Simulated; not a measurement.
# Hg4S4Br4Cu4, a composed functional: a self-consistent calculation at fixed positions

Program: an electronic-structure code (development build), plane waves with its own PAW datasets. The cell is a crystal's, with a point defect. It was generated, and needn't be a real material.

## Input

Lengths are in Å, energies in eV and positions fractional. Keys for the starting density, mixing and convergence are left out.

```yaml
crystal:
  lattice:
    - [10.175028, 0.037369, 0.044791]
    - [0.034288, 9.220663, -0.03865]
    - [0.018518, -0.017415, 4.162559]
  atoms:
    - { symbol: Hg, position: [0.251124, 0.220296, 0.493728] }
    - { symbol: S, position: [0.748644, 0.778443, 0.499006] }
    - { symbol: Br, position: [0.251149, 0.97935, 0.996949] }
    - { symbol: Br, position: [0.753251, 0.019718, 0.009789] }
    - { symbol: Hg, position: [0.49611, 0.500776, 0.503907] }
    - { symbol: Hg, position: [0.998709, 0.498324, 0.497208] }
    - { symbol: S, position: [0.488524, 0.244922, 0.510999] }
    - { symbol: S, position: [0.515764, 0.755355, 0.48662] }
    - { symbol: S, position: [0.982019, 0.756961, 0.504572] }
    - { symbol: Hg, position: [0.016823, 0.243038, 0.502073] }
    - { symbol: Br, position: [0.251078, 0.54177, 0.005642] }
    - { symbol: Br, position: [0.749886, 0.461249, 0.006001] }
    - { symbol: Cu, position: [0.573016, 0.208382, 0.999693] }
    - { symbol: Cu, position: [0.423338, 0.788685, 0.990255] }
    - { symbol: Cu, position: [0.074278, 0.791717, 0.992825] }
    - { symbol: Cu, position: [0.927373, 0.200637, 0.998339] }
kpoints:
  mp_grid: { grid: [2, 2, 4], shift: [0.0, 0.5, 0.0] }
magnetization:
  spin_polarized: false
scf:
  occupations: { method: fermi_dirac, width: 0.0369 }
  lower_state_search: "off"
hamiltonian:
  pseudopotentials: { kind: paw }
  xc: { exchange: { rpw86: 0.74, slater: 0.26 }, correlation: pbe }
basis:
  ecutwfc: 420
```

## Result

- Free energy: -96270.1018 eV per cell, -6016.8814 eV per atom (its zero depends on the PAW datasets)
- Energy extrapolated to zero smearing: -96270.0899 eV per cell
- Valence electrons: 208
- k-points at the start of the run: 8
- Spin: not polarised

Electrons near each atom are the smooth valence density's integral over a sphere (radii in Å: Hg 1.40, S 1.32, Br 1.40, Cu 1.40). The spheres may overlap, only waves up to 11 Å⁻¹ are summed, and the values aren't ionic charges.

| Atom | Electrons |
|---|---|
| Hg 1 | 18.72 |
| S 2 | 5.02 |
| Br 3 | 6.07 |
| Br 4 | 6.00 |
| Hg 5 | 18.60 |
| Hg 6 | 18.70 |
| S 7 | 5.47 |
| S 8 | 5.39 |
| S 9 | 5.35 |
| Hg 10 | 19.07 |
| Br 11 | 5.97 |
| Br 12 | 5.94 |
| Cu 13 | 18.47 |
| Cu 14 | 18.44 |
| Cu 15 | 18.41 |
| Cu 16 | 18.69 |

Long-wave Fourier components of the smooth valence density, as its integral over the cell times exp(-iG·r), in electrons:

| h k l | d, Å | Re | Im |
|---|---|---|---|
| 1 0 0 | 10.175 | 13.4 | -15.5 |
| 0 1 0 | 9.220 | -12.1 | -26.1 |
| 1 1 0 | 6.858 | 11.2 | -14.7 |
| 1 -1 0 | 6.807 | -7.55 | 11.0 |
| 2 0 0 | 5.087 | 61.5 | -0.93 |
| 0 2 0 | 4.610 | -54.9 | -7.21 |
| 2 1 0 | 4.468 | -26.9 | -1.43 |
| 2 -1 0 | 4.440 | -20.5 | 0.43 |
| 1 2 0 | 4.211 | -4.53 | 11.4 |
| 1 -2 0 | 4.188 | -16.0 | 13.7 |
| 0 0 1 | 4.162 | 6.04 | 1.18 |
| 1 0 1 | 3.865 | -10.3 | 11.7 |
| 1 0 -1 | 3.841 | -11.3 | 12.4 |
| 0 1 -1 | 3.806 | 43.3 | 22.1 |

This state isn't known to be the ground state.
